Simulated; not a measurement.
# TbAl2Ge2, PBE: a self-consistent calculation at fixed positions

Program: an electronic-structure code (development build), plane waves with its own PAW datasets. The cell is a known structure type with other elements put in, then strained and with its atoms displaced. It was generated, and needn't be a real material.

## Input

Lengths are in Å, energies in eV and positions fractional. Keys for the starting density, mixing and convergence are left out.

```yaml
crystal:
  lattice:
    - [2.177984, 3.767972, 0.012554]
    - [-2.105443, 3.72609, -0.04528]
    - [0.091174, -0.029786, 6.681103]
  atoms:
    - { symbol: Tb, position: [0.951332, 0.0361, 0.022984] }
    - { symbol: Al, position: [0.407959, 0.216929, 0.639576] }
    - { symbol: Al, position: [0.636458, 0.67397, 0.342021] }
    - { symbol: Ge, position: [0.307131, 0.33252, 0.289211] }
    - { symbol: Ge, position: [0.665495, 0.674168, 0.737671] }
kpoints:
  mp_grid: { grid: [5, 5, 3], shift: [0.0, 0.5, 0.5] }
magnetization:
  spin_polarized: true
scf:
  occupations: { method: fermi_dirac, width: 0.0555 }
hamiltonian:
  pseudopotentials: { kind: paw }
  xc: pbe
basis:
  ecutwfc: 420
```

## Result

- Free energy: -19609.6004 eV per cell, -3921.9201 eV per atom (its zero depends on the PAW datasets)
- Energy extrapolated to zero smearing: -19609.5701 eV per cell
- Valence electrons: 53
- k-points at the start of the run: 38
- Spin: collinear
- Total spin moment of the cell: about 5.8 μB

Electrons near each atom are the smooth valence density's integral over a sphere (radii in Å: Tb 1.40, Al 1.40, Ge 1.40). The spheres may overlap, only waves up to 11 Å⁻¹ are summed, and the values aren't ionic charges. The spin moments are the program's own, from other spheres that don't overlap.

| Atom | Electrons | Spin moment, μB |
|---|---|---|
| Tb 1 | 16.75 | 5.77 |
| Al 2 | 2.35 | 0.00 |
| Al 3 | 2.21 | 0.00 |
| Ge 4 | 13.29 | -0.01 |
| Ge 5 | 13.23 | -0.01 |

Long-wave Fourier components of the smooth valence density, as the integral over the cell of the density times exp(-iG·r), in electrons:

| h k l | d, Å | Re | Im |
|---|---|---|---|
| 0 0 1 | 6.679 | 9.88 | -2.19 |
| 1 0 0 | 3.749 | 1.88 | 3.45 |
| 1 1 0 | 3.746 | -0.57 | -0.01 |
| 0 1 0 | 3.686 | 2.39 | -2.84 |
| 0 0 2 | 3.340 | -7.79 | -0.33 |
| 1 0 1 | 3.297 | -3.31 | 1.87 |
| 1 1 -1 | 3.280 | -0.87 | 0.78 |
| 0 1 -1 | 3.266 | 30.5 | -0.14 |
| 1 1 1 | 3.255 | 29.9 | -1.31 |
| 1 0 -1 | 3.243 | 30.1 | 8.67 |
| 0 1 1 | 3.190 | -3.67 | -2.26 |
| 1 0 2 | 2.518 | 21.9 | -0.85 |
| 0 1 -2 | 2.510 | 13.0 | 1.18 |
| 1 1 -2 | 2.504 | 22.8 | 6.82 |

This state isn't known to be the ground state. An open f shell has many self-consistent states, and a run often ends in a higher one.
